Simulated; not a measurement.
# Pd8Sb4, a composed functional: a self-consistent calculation at fixed positions

Program: an electronic-structure code (development build), plane waves with its own PAW datasets. The cell is a known structure type with other elements put in, at an estimated volume. It was generated, and needn't be a real material.

## Input

Lengths are in Å, energies in eV and positions fractional. Keys for the starting density, mixing and convergence are left out.

```yaml
crystal:
  lattice:
    - [3.38982, 0.0, 0.0]
    - [1.69491, -8.797862, 0.0]
    - [0.0, 0.0, -6.869477]
  atoms:
    - { symbol: Pd, position: [0.9644, 0.0712, 0.0] }
    - { symbol: Pd, position: [0.0356, 0.9288, 0.5] }
    - { symbol: Pd, position: [0.173, 0.654, 0.893] }
    - { symbol: Pd, position: [0.827, 0.346, 0.393] }
    - { symbol: Pd, position: [0.3276, 0.3448, 0.042] }
    - { symbol: Pd, position: [0.6724, 0.6552, 0.542] }
    - { symbol: Pd, position: [0.5892, 0.8216, 0.1647] }
    - { symbol: Pd, position: [0.4108, 0.1784, 0.6647] }
    - { symbol: Sb, position: [0.5567, 0.8866, 0.8116] }
    - { symbol: Sb, position: [0.4433, 0.1134, 0.3116] }
    - { symbol: Sb, position: [0.2073, 0.5854, 0.2744] }
    - { symbol: Sb, position: [0.7927, 0.4146, 0.7744] }
kpoints:
  mp_grid: { grid: [5, 2, 3], shift: [0.5, 0.0, 0.0] }
magnetization:
  spin_polarized: false
scf:
  occupations: { method: gaussian, width: 0.1261 }
  lower_state_search: "off"
hamiltonian:
  pseudopotentials: { kind: paw }
  xc: { exchange: b88, correlation: lda }
basis:
  ecutwfc: 420
```

## Result

- Free energy: -82593.2004 eV per cell, -6882.7667 eV per atom (its zero depends on the PAW datasets)
- Energy extrapolated to zero smearing: -82593.1857 eV per cell
- Valence electrons: 204
- k-points at the start of the run: 12
- Spin: not polarised

Electrons near each atom are the smooth valence density's integral over a sphere (radii in Å: Pd 1.40, Sb 1.40). The spheres may overlap, only waves up to 11 Å⁻¹ are summed, and the values aren't ionic charges.

| Atom | Electrons |
|---|---|
| Pd 1 | 17.40 |
| Pd 2 | 17.40 |
| Pd 3 | 17.46 |
| Pd 4 | 17.46 |
| Pd 5 | 17.54 |
| Pd 6 | 17.54 |
| Pd 7 | 17.47 |
| Pd 8 | 17.47 |
| Sb 9 | 13.40 |
| Sb 10 | 13.40 |
| Sb 11 | 13.33 |
| Sb 12 | 13.33 |

Long-wave Fourier components of the smooth valence density, as its integral over the cell times exp(-iG·r), in electrons:

| h k l | d, Å | Re | Im |
|---|---|---|---|
| 0 1 0 | 8.798 | 4.24 | 0.00 |
| 0 1 1 | 5.415 | -1.04 | 0.21 |
| 0 1 -1 | 5.415 | 1.04 | 0.21 |
| 0 2 0 | 4.399 | -6.93 | 0.00 |
| 0 2 1 | 3.704 | 3.47 | 4.76 |
| 0 2 -1 | 3.704 | -3.47 | 4.76 |
| 0 0 2 | 3.435 | 8.75 | 9.15 |
| 1 0 0 | 3.329 | -9.72 | 0.00 |
| 1 1 0 | 3.329 | -9.72 | 0.00 |
| 0 1 2 | 3.200 | 7.19 | -11.0 |
| 0 1 -2 | 3.200 | 7.19 | 11.0 |
| 1 0 1 | 2.995 | -4.44 | -19.6 |
| 1 0 -1 | 2.995 | 4.44 | -19.6 |
| 1 1 1 | 2.995 | 4.44 | 19.6 |

This state isn't known to be the ground state.
